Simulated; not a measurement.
# Ho2Sb4Ag2, PBE +U: a self-consistent calculation at fixed positions

Program: an electronic-structure code (development build), plane waves with its own PAW datasets. The cell is a known structure type with other elements put in, at an estimated volume. It was generated, and needn't be a real material.

## Input

Lengths are in Å, energies in eV and positions fractional. Keys for the starting density, mixing and convergence are left out.

```yaml
crystal:
  lattice:
    - [4.23949761, 0.0, 0.0]
    - [0.0, 4.23949761, 0.0]
    - [0.0, 0.0, 10.39052683]
  atoms:
    - { symbol: Ho, position: [0.25, 0.25, 0.2651], spin: 4.0 }
    - { symbol: Ho, position: [0.75, 0.75, 0.7349], spin: 4.0 }
    - { symbol: Sb, position: [0.25, 0.25, 0.8148] }
    - { symbol: Sb, position: [0.75, 0.75, 0.1852] }
    - { symbol: Ag, position: [0.75, 0.25, 0.0] }
    - { symbol: Ag, position: [0.25, 0.75, 0.0] }
    - { symbol: Sb, position: [0.75, 0.25, 0.5] }
    - { symbol: Sb, position: [0.25, 0.75, 0.5] }
kpoints:
  mp_grid: { grid: [4, 4, 2], shift: [0.5, 0.5, 0.0] }
magnetization:
  spin_polarized: true
scf:
  occupations: { method: cold, width: 0.0126 }
hamiltonian:
  pseudopotentials: { kind: paw }
  xc: pbe
  hubbard:
    projectors: all-electron-ortho-atomic
    sites: [{ species: Ho, l: f, u_eff: 7.31 }]
basis:
  ecutwfc: 420
```

## Result

- Free energy: -63760.9033 eV per cell, -7970.1129 eV per atom (its zero depends on the PAW datasets)
- Energy extrapolated to zero smearing: -63760.9034 eV per cell
- Valence electrons: 140
- k-points at the start of the run: 16 (the crystal's symmetry wasn't imposed)
- Spin: collinear
- Total spin moment of the cell: about 8.2 μB

Electrons near each atom are the smooth valence density's integral over a sphere (radii in Å: Ho 1.40, Sb 1.40, Ag 1.40). The spheres may overlap, only waves up to 11 Å⁻¹ are summed, and the values aren't ionic charges. The spin moments are the program's own, from other spheres that don't overlap.

| Atom | Electrons | Spin moment, μB |
|---|---|---|
| Ho 1 | 18.77 | 4.05 |
| Ho 2 | 18.77 | 4.05 |
| Sb 3 | 13.27 | -0.02 |
| Sb 4 | 13.27 | -0.02 |
| Ag 5 | 18.11 | -0.01 |
| Ag 6 | 18.11 | -0.01 |
| Sb 7 | 13.18 | 0.04 |
| Sb 8 | 13.18 | 0.04 |

Long-wave Fourier components of the smooth valence density, as the integral over the cell of the density times exp(-iG·r), in electrons:

| h k l | d, Å | Re | Im |
|---|---|---|---|
| 0 0 1 | 10.390 | 15.6 | 0.00 |
| 0 0 2 | 5.195 | 5.89 | 0.00 |
| 0 1 1 | 3.925 | -11.3 | 0.00 |
| 0 1 -1 | 3.925 | 11.3 | 0.00 |
| 1 0 1 | 3.925 | -11.3 | 0.00 |
| 1 0 -1 | 3.925 | 11.3 | 0.00 |
| 0 0 3 | 3.463 | -2.37 | 0.00 |
| 0 1 2 | 3.285 | 19.3 | 0.00 |
| 0 1 -2 | 3.285 | -19.3 | 0.00 |
| 1 0 2 | 3.285 | 19.3 | 0.00 |
| 1 0 -2 | 3.285 | -19.3 | 0.00 |
| 1 1 0 | 2.998 | -1.35 | 0.00 |
| 1 -1 0 | 2.998 | 1.35 | -0.01 |
| 1 1 1 | 2.880 | 3.00 | 0.00 |

This state isn't known to be the ground state. An open f shell has many self-consistent states, and a run often ends in a higher one.
